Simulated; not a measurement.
# Sn2Mn2Co4, BLYP: a self-consistent calculation at fixed positions

Program: an electronic-structure code (development build), plane waves with its own PAW datasets. The cell is strained, with displaced atoms. It was generated, and needn't be a real material.

## Input

Lengths are in Å, energies in eV and positions fractional. Keys for the starting density, mixing and convergence are left out.

```yaml
crystal:
  lattice:
    - [-2.966602, 5.99909, 3.034757]
    - [3.007917, 0.019483, 3.037106]
    - [2.966634, 2.969178, 0.060766]
  atoms:
    - { symbol: Sn, position: [0.236985, 0.774429, 0.48113] }
    - { symbol: Sn, position: [0.75895, 0.253179, 0.492476] }
    - { symbol: Mn, position: [0.008414, 0.039034, 0.964467] }
    - { symbol: Mn, position: [0.488815, 0.469312, 0.010778] }
    - { symbol: Co, position: [0.1273, 0.394979, 0.235144] }
    - { symbol: Co, position: [0.627137, 0.900345, 0.226038] }
    - { symbol: Co, position: [0.381332, 0.125825, 0.759313] }
    - { symbol: Co, position: [0.887986, 0.611732, 0.73631] }
kpoints:
  mp_grid: { grid: [3, 5, 5], shift: [0.5, 0.0, 0.0] }
magnetization:
  spin_polarized: false
scf:
  occupations: { method: fermi_dirac, width: 0.1079 }
  lower_state_search: "off"
hamiltonian:
  pseudopotentials: { kind: paw }
  xc: blyp
basis:
  ecutwfc: 420
```

## Result

- Free energy: -40426.8877 eV per cell, -5053.3610 eV per atom (its zero depends on the PAW datasets)
- Energy extrapolated to zero smearing: -40426.4452 eV per cell
- Valence electrons: 126
- k-points at the start of the run: 38
- Spin: not polarised

Electrons near each atom are the smooth valence density's integral over a sphere (radii in Å: Sn 1.40, Mn 1.40, Co 1.39). The spheres may overlap, only waves up to 11 Å⁻¹ are summed, and the values aren't ionic charges.

| Atom | Electrons |
|---|---|
| Sn 1 | 12.74 |
| Sn 2 | 12.70 |
| Mn 3 | 14.73 |
| Mn 4 | 14.63 |
| Co 5 | 17.03 |
| Co 6 | 16.86 |
| Co 7 | 16.92 |
| Co 8 | 17.00 |

Long-wave Fourier components of the smooth valence density, as the integral over the cell of the density times exp(-iG·r), in electrons:

| h k l | d, Å | Re | Im |
|---|---|---|---|
| 1 0 0 | 6.913 | 2.16 | -2.20 |
| 0 1 0 | 3.622 | 0.58 | -6.43 |
| 0 1 1 | 3.613 | 2.12 | -3.63 |
| 1 0 1 | 3.562 | -3.79 | 1.30 |
| 1 1 1 | 3.488 | 4.80 | 1.30 |
| 1 -1 0 | 3.458 | -1.89 | -1.06 |
| 2 0 0 | 3.456 | 6.87 | -0.29 |
| 0 0 1 | 3.395 | 7.05 | 0.37 |
| 1 1 0 | 3.005 | -14.0 | 2.95 |
| 2 0 1 | 2.979 | -13.6 | 4.09 |
| 1 -1 -1 | 2.976 | -13.1 | 2.06 |
| 2 1 1 | 2.777 | 0.23 | -2.96 |
| 2 -1 0 | 2.744 | -4.47 | 0.04 |
| 1 0 -1 | 2.706 | -2.87 | -4.90 |

This state isn't known to be the ground state. Spin polarisation was switched off, and a magnetic state may lie much lower.
